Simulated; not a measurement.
# As4Cu4Tb3, r2SCAN: a self-consistent calculation at fixed positions

Program: an electronic-structure code (development build), plane waves with its own PAW datasets. The cell is a known structure type with other elements put in, then strained and with its atoms displaced. It was generated, and needn't be a real material.

## Input

Lengths are in Å, energies in eV and positions fractional. Keys for the starting density, mixing and convergence are left out.

```yaml
crystal:
  lattice:
    - [-0.027513, 0.068841, 4.238773]
    - [0.256462, -6.638211, -0.108983]
    - [6.951643, 3.015801, -2.110561]
  atoms:
    - { symbol: As, position: [0.185199, 0.718232, 0.439724] }
    - { symbol: As, position: [0.761066, 0.324183, 0.573662] }
    - { symbol: Cu, position: [0.379609, 0.105016, 0.654427] }
    - { symbol: Cu, position: [0.713065, 0.878638, 0.367647] }
    - { symbol: Cu, position: [0.375239, 0.553178, 0.6537] }
    - { symbol: Cu, position: [0.666672, 0.505423, 0.337984] }
    - { symbol: As, position: [0.514122, 0.88155, 0.030882] }
    - { symbol: As, position: [0.516337, 0.174015, 0.041468] }
    - { symbol: Tb, position: [0.098837, 0.15345, 0.253523] }
    - { symbol: Tb, position: [0.913624, 0.859156, 0.730307] }
    - { symbol: Tb, position: [0.992349, 0.519788, 0.986038] }
kpoints:
  mp_grid: { grid: [5, 3, 3], shift: [0.5, 0.5, 0.0] }
magnetization:
  spin_polarized: false
scf:
  occupations: { method: fermi_dirac }
  lower_state_search: standard
hamiltonian:
  pseudopotentials: { kind: paw }
  xc: r2scan
basis:
  ecutwfc: 500
```

## Result

- Free energy: -75841.0556 eV per cell, -6894.6414 eV per atom (its zero depends on the PAW datasets)
- Energy extrapolated to zero smearing: -75840.8060 eV per cell
- Valence electrons: 193
- k-points at the start of the run: 23
- Spin: not polarised

Electrons near each atom are the smooth valence density's integral over a sphere (radii in Å: As 1.40, Cu 1.40, Tb 1.40). The spheres may overlap, only waves up to 11 Å⁻¹ are summed, and the values aren't ionic charges.

| Atom | Electrons |
|---|---|
| As 1 | 14.48 |
| As 2 | 14.30 |
| Cu 3 | 18.55 |
| Cu 4 | 18.73 |
| Cu 5 | 18.80 |
| Cu 6 | 18.82 |
| As 7 | 15.02 |
| As 8 | 15.07 |
| Tb 9 | 17.04 |
| Tb 10 | 16.97 |
| Tb 11 | 16.79 |

Long-wave Fourier components of the smooth valence density, as its integral over the cell times exp(-iG·r), in electrons:

| h k l | d, Å | Re | Im |
|---|---|---|---|
| 0 0 1 | 7.050 | -25.8 | -2.74 |
| 0 1 0 | 6.177 | 3.27 | 7.37 |
| 0 1 -1 | 5.825 | 11.6 | -6.71 |
| 1 0 -1 | 4.070 | -14.0 | 0.32 |
| 1 0 0 | 4.045 | -15.8 | 10.3 |
| 0 1 1 | 3.978 | 5.77 | -10.1 |
| 0 1 -2 | 3.702 | 16.3 | 11.1 |
| 1 -1 0 | 3.622 | -2.59 | -11.2 |
| 0 0 2 | 3.525 | 2.25 | -11.1 |
| 1 1 -1 | 3.518 | -7.65 | -5.98 |
| 0 2 -1 | 3.311 | 3.69 | -6.87 |
| 1 -1 -1 | 3.291 | -28.6 | 9.67 |
| 1 1 0 | 3.188 | -11.9 | 4.77 |
| 1 0 -2 | 3.164 | 16.1 | -18.4 |

This state isn't known to be the ground state.
